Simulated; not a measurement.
# Si2I2O6, PBE: a self-consistent calculation at fixed positions

Program: an electronic-structure code (development build), plane waves with its own PAW datasets. The cell is a known structure type with other elements put in, at an estimated volume. It was generated, and needn't be a real material.

## Input

Lengths are in Å, energies in eV and positions fractional. Keys for the starting density, mixing and convergence are left out.

```yaml
crystal:
  lattice:
    - [2.75154, 4.765802, 0.0]
    - [-2.75154, 4.765802, 0.0]
    - [0.0, -3.177201, 5.260187]
  atoms:
    - { symbol: Si, position: [0.15768, 0.15768, 0.47304] }
    - { symbol: Si, position: [0.84232, 0.84232, 0.52696] }
    - { symbol: I, position: [0.3597, 0.3597, 0.0791] }
    - { symbol: I, position: [0.6403, 0.6403, 0.9209] }
    - { symbol: O, position: [0.56217, 0.95547, 0.72231] }
    - { symbol: O, position: [0.20467, 0.56217, 0.72231] }
    - { symbol: O, position: [0.95547, 0.20467, 0.72231] }
    - { symbol: O, position: [0.43783, 0.04453, 0.27769] }
    - { symbol: O, position: [0.79533, 0.43783, 0.27769] }
    - { symbol: O, position: [0.04453, 0.79533, 0.27769] }
kpoints:
  mp_grid: { grid: [4, 4, 4], shift: [0.0, 0.0, 0.0] }
magnetization:
  spin_polarized: false
scf:
  occupations: { method: fermi_dirac }
  lower_state_search: "off"
hamiltonian:
  pseudopotentials: { kind: paw }
  xc: pbe
basis:
  ecutwfc: 420
```

## Result

- Free energy: -19690.9379 eV per cell, -1969.0938 eV per atom (its zero depends on the PAW datasets)
- Energy extrapolated to zero smearing: -19690.8568 eV per cell
- Valence electrons: 78
- k-points at the start of the run: 14
- Spin: not polarised

Electrons near each atom are the smooth valence density's integral over a sphere (radii in Å: Si 1.40, I 1.40, O 0.95). The spheres may overlap, only waves up to 11 Å⁻¹ are summed, and the values aren't ionic charges.

| Atom | Electrons |
|---|---|
| Si 1 | 3.35 |
| Si 2 | 3.35 |
| I 3 | 14.88 |
| I 4 | 14.88 |
| O 5 | 5.55 |
| O 6 | 5.55 |
| O 7 | 5.55 |
| O 8 | 5.55 |
| O 9 | 5.55 |
| O 10 | 5.55 |

Long-wave Fourier components of the smooth valence density, as its integral over the cell times exp(-iG·r), in electrons:

| h k l | d, Å | Re | Im |
|---|---|---|---|
| 0 0 1 | 5.260 | 13.9 | 0.00 |
| 0 1 0 | 4.562 | -11.0 | 0.00 |
| 1 0 0 | 4.562 | -11.0 | 0.00 |
| 1 1 -1 | 4.562 | -11.0 | 0.00 |
| 0 1 -1 | 4.079 | -9.70 | 0.00 |
| 1 0 -1 | 4.079 | -9.70 | 0.00 |
| 1 1 0 | 4.079 | -9.70 | 0.00 |
| 1 1 -2 | 3.039 | -17.7 | 0.00 |
| 0 1 1 | 3.039 | -17.7 | 0.00 |
| 1 0 1 | 3.039 | -17.7 | 0.00 |
| 1 -1 0 | 2.752 | 8.06 | 0.00 |
| 1 2 -1 | 2.752 | 8.06 | 0.00 |
| 2 1 -1 | 2.752 | 8.06 | 0.00 |
| 0 1 -2 | 2.631 | 3.94 | 0.00 |

This state isn't known to be the ground state.
